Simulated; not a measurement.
# Ge2Lu2Ru2, PBE with spin-orbit coupling: a self-consistent calculation at fixed positions

Program: an electronic-structure code (development build), plane waves with its own PAW datasets. The cell is a known structure type with other elements put in, at an estimated volume. It was generated, and needn't be a real material.

## Input

Lengths are in Å, energies in eV and positions fractional. Keys for the starting density, mixing and convergence are left out.

```yaml
crystal:
  lattice:
    - [4.02816955, 0.0, 0.0]
    - [0.0, 4.02816955, 0.0]
    - [0.0, 0.0, 6.60172238]
  atoms:
    - { symbol: Ge, position: [0.0, 0.5, 0.81] }
    - { symbol: Ge, position: [0.5, 0.0, 0.19] }
    - { symbol: Lu, position: [0.0, 0.5, 0.31] }
    - { symbol: Lu, position: [0.5, 0.0, 0.69] }
    - { symbol: Ru, position: [0.0, 0.0, 0.0], spin: 2, spin_axis: [0.0, 0.0, 1.0] }
    - { symbol: Ru, position: [0.5, 0.5, 0.0], spin: 2, spin_axis: [0.0, 0.0, 1.0] }
kpoints:
  mp_grid: { grid: [5, 5, 3], shift: [0.0, 0.0, 0.0] }
magnetization:
  noncollinear: true
  spin_orbit: true
scf:
  occupations: { method: cold, width: 0.1305 }
hamiltonian:
  pseudopotentials: { kind: paw_fr }
  xc: pbe
basis:
  ecutwfc: 420
```

## Result

- Free energy: -49852.6846 eV per cell, -8308.7808 eV per atom (its zero depends on the PAW datasets)
- Energy extrapolated to zero smearing: -49852.6884 eV per cell
- Valence electrons: 110
- k-points at the start of the run: 12
- Spin: spinor wavefunctions, with every site's spin moment under 0.01 μB

Electrons near each atom are the smooth valence density's integral over a sphere (radii in Å: Ge 1.40, Lu 1.40, Ru 1.40). The spheres may overlap, only waves up to 11 Å⁻¹ are summed, and the values aren't ionic charges.

| Atom | Electrons |
|---|---|
| Ge 1 | 13.69 |
| Ge 2 | 13.69 |
| Lu 3 | 22.91 |
| Lu 4 | 22.91 |
| Ru 5 | 15.73 |
| Ru 6 | 15.73 |

Long-wave Fourier components of the smooth valence density, as the integral over the cell of the density times exp(-iG·r), in electrons:

| h k l | d, Å | Re | Im |
|---|---|---|---|
| 0 0 1 | 6.602 | 21.4 | 0.00 |
| 0 1 1 | 3.439 | 0.00 | 15.0 |
| 0 1 -1 | 3.439 | 0.00 | -15.0 |
| 1 0 1 | 3.439 | 0.00 | -15.0 |
| 1 0 -1 | 3.439 | 0.00 | 15.0 |
| 0 0 2 | 3.301 | -20.5 | 0.00 |
| 1 1 0 | 2.848 | -33.6 | 0.00 |
| 1 -1 0 | 2.848 | -33.6 | 0.00 |
| 1 1 1 | 2.615 | 21.9 | 0.00 |
| 1 1 -1 | 2.615 | 21.9 | 0.00 |
| 1 -1 1 | 2.615 | 21.9 | 0.00 |
| 1 -1 -1 | 2.615 | 21.9 | 0.00 |
| 0 1 2 | 2.553 | 0.00 | -33.1 |
| 0 1 -2 | 2.553 | 0.00 | 33.1 |

This state isn't known to be the ground state.
